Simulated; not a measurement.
# Ti3Au, r2SCAN with spin-orbit coupling: a self-consistent calculation at fixed positions

Program: an electronic-structure code (development build), plane waves with its own PAW datasets. The cell matches entry 2310078 of the Crystallography Open Database, at 0.997 times its volume per atom.

## Input

Lengths are in Å, energies in eV and positions fractional. Keys for the starting density, mixing and convergence are left out.

```yaml
crystal:
  lattice:
    - [4.142763, 0.0, 0.0]
    - [0.0, 4.142763, 0.0]
    - [0.0, 0.0, 4.142763]
  atoms:
    - { symbol: Ti, position: [0.0, 0.5, 0.5] }
    - { symbol: Ti, position: [0.5, 0.0, 0.5] }
    - { symbol: Ti, position: [0.5, 0.5, 0.0] }
    - { symbol: Au, position: [0.0, 0.0, 0.0] }
kpoints:
  mp_grid: { grid: [4, 4, 4], shift: [0.0, 0.0, 0.0] }
magnetization:
  noncollinear: true
  spin_orbit: true
scf:
  occupations: { method: gaussian, width: 0.0292 }
hamiltonian:
  pseudopotentials: { kind: paw_fr }
  xc: r2scan
basis:
  ecutwfc: 500
```

## Result

- Free energy: -20650.3559 eV per cell, -5162.5890 eV per atom (its zero depends on the PAW datasets)
- Energy extrapolated to zero smearing: -20650.3549 eV per cell
- Valence electrons: 55
- k-points at the start of the run: 10
- Spin: spinor wavefunctions, with every site's spin moment under 0.01 μB

Electrons near each atom are the smooth valence density's integral over a sphere (radii in Å: Ti 1.40, Au 1.40). The spheres may overlap, only waves up to 11 Å⁻¹ are summed, and the values aren't ionic charges.

| Atom | Electrons |
|---|---|
| Ti 1 | 10.79 |
| Ti 2 | 10.79 |
| Ti 3 | 10.79 |
| Au 4 | 18.01 |

Long-wave Fourier components of the smooth valence density, as its integral over the cell times exp(-iG·r), in electrons:

| h k l | d, Å | Re | Im |
|---|---|---|---|
| 0 0 1 | 4.143 | 5.57 | 0.00 |
| 0 1 0 | 4.143 | 5.57 | 0.00 |
| 1 0 0 | 4.143 | 5.57 | 0.00 |
| 0 1 1 | 2.929 | 4.42 | 0.00 |
| 0 1 -1 | 2.929 | 4.42 | 0.00 |
| 1 0 1 | 2.929 | 4.42 | 0.00 |
| 1 0 -1 | 2.929 | 4.42 | 0.00 |
| 1 1 0 | 2.929 | 4.42 | 0.00 |
| 1 -1 0 | 2.929 | 4.42 | 0.00 |
| 1 1 1 | 2.392 | 26.7 | 0.00 |
| 1 1 -1 | 2.392 | 26.7 | 0.00 |
| 1 -1 1 | 2.392 | 26.7 | 0.00 |
| 1 -1 -1 | 2.392 | 26.7 | 0.00 |
| 0 0 2 | 2.071 | 22.4 | 0.00 |

A later search on this cell and these settings reached a state 27 meV per atom lower, so the state above isn't the ground state.
